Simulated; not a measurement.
# Ti2Ir2, r2SCAN: a self-consistent calculation at fixed positions

Program: an electronic-structure code (development build), plane waves with its own PAW datasets. The cell matches entry 1537695 of the Crystallography Open Database, at 1.005 times its volume per atom.

## Input

Lengths are in Å, energies in eV and positions fractional. Keys for the starting density, mixing and convergence are left out.

```yaml
crystal:
  lattice:
    - [4.17720329, 0.0, 0.0]
    - [0.0, 4.17720329, 0.0]
    - [0.0, 0.0, 3.50489566]
  atoms:
    - { symbol: Ti, position: [0.0, 0.5, 0.5] }
    - { symbol: Ti, position: [0.5, 0.0, 0.5] }
    - { symbol: Ir, position: [0.0, 0.0, 0.0] }
    - { symbol: Ir, position: [0.5, 0.5, 0.0] }
kpoints:
  mp_grid: { grid: [4, 4, 5], shift: [0.0, 0.0, 0.0] }
magnetization:
  spin_polarized: false
scf:
  occupations: { method: fermi_dirac }
  lower_state_search: "off"
hamiltonian:
  pseudopotentials: { kind: paw }
  xc: r2scan
basis:
  ecutwfc: 500
```

## Result

- Free energy: -28909.9561 eV per cell, -7227.4890 eV per atom (its zero depends on the PAW datasets)
- Energy extrapolated to zero smearing: -28909.9037 eV per cell
- Valence electrons: 58
- k-points at the start of the run: 18
- Spin: not polarised

Electrons near each atom are the smooth valence density's integral over a sphere (radii in Å: Ti 1.40, Ir 1.40). The spheres may overlap, only waves up to 11 Å⁻¹ are summed, and the values aren't ionic charges.

| Atom | Electrons |
|---|---|
| Ti 1 | 11.06 |
| Ti 2 | 11.06 |
| Ir 3 | 16.10 |
| Ir 4 | 16.10 |

Long-wave Fourier components of the smooth valence density, as its integral over the cell times exp(-iG·r), in electrons:

| h k l | d, Å | Re | Im |
|---|---|---|---|
| 0 0 1 | 3.505 | 6.53 | 0.00 |
| 1 1 0 | 2.954 | 5.36 | 0.00 |
| 1 -1 0 | 2.954 | 5.36 | 0.00 |
| 1 1 1 | 2.259 | 24.8 | 0.00 |
| 1 1 -1 | 2.259 | 24.8 | 0.00 |
| 1 -1 1 | 2.259 | 24.8 | 0.00 |
| 1 -1 -1 | 2.259 | 24.8 | 0.00 |
| 0 2 0 | 2.089 | 22.4 | 0.00 |
| 2 0 0 | 2.089 | 22.4 | 0.00 |
| 0 2 1 | 1.794 | 0.81 | 0.00 |
| 0 2 -1 | 1.794 | 0.81 | 0.00 |
| 2 0 1 | 1.794 | 0.81 | 0.00 |
| 2 0 -1 | 1.794 | 0.81 | 0.00 |
| 0 0 2 | 1.752 | 16.3 | 0.00 |

This state isn't known to be the ground state.
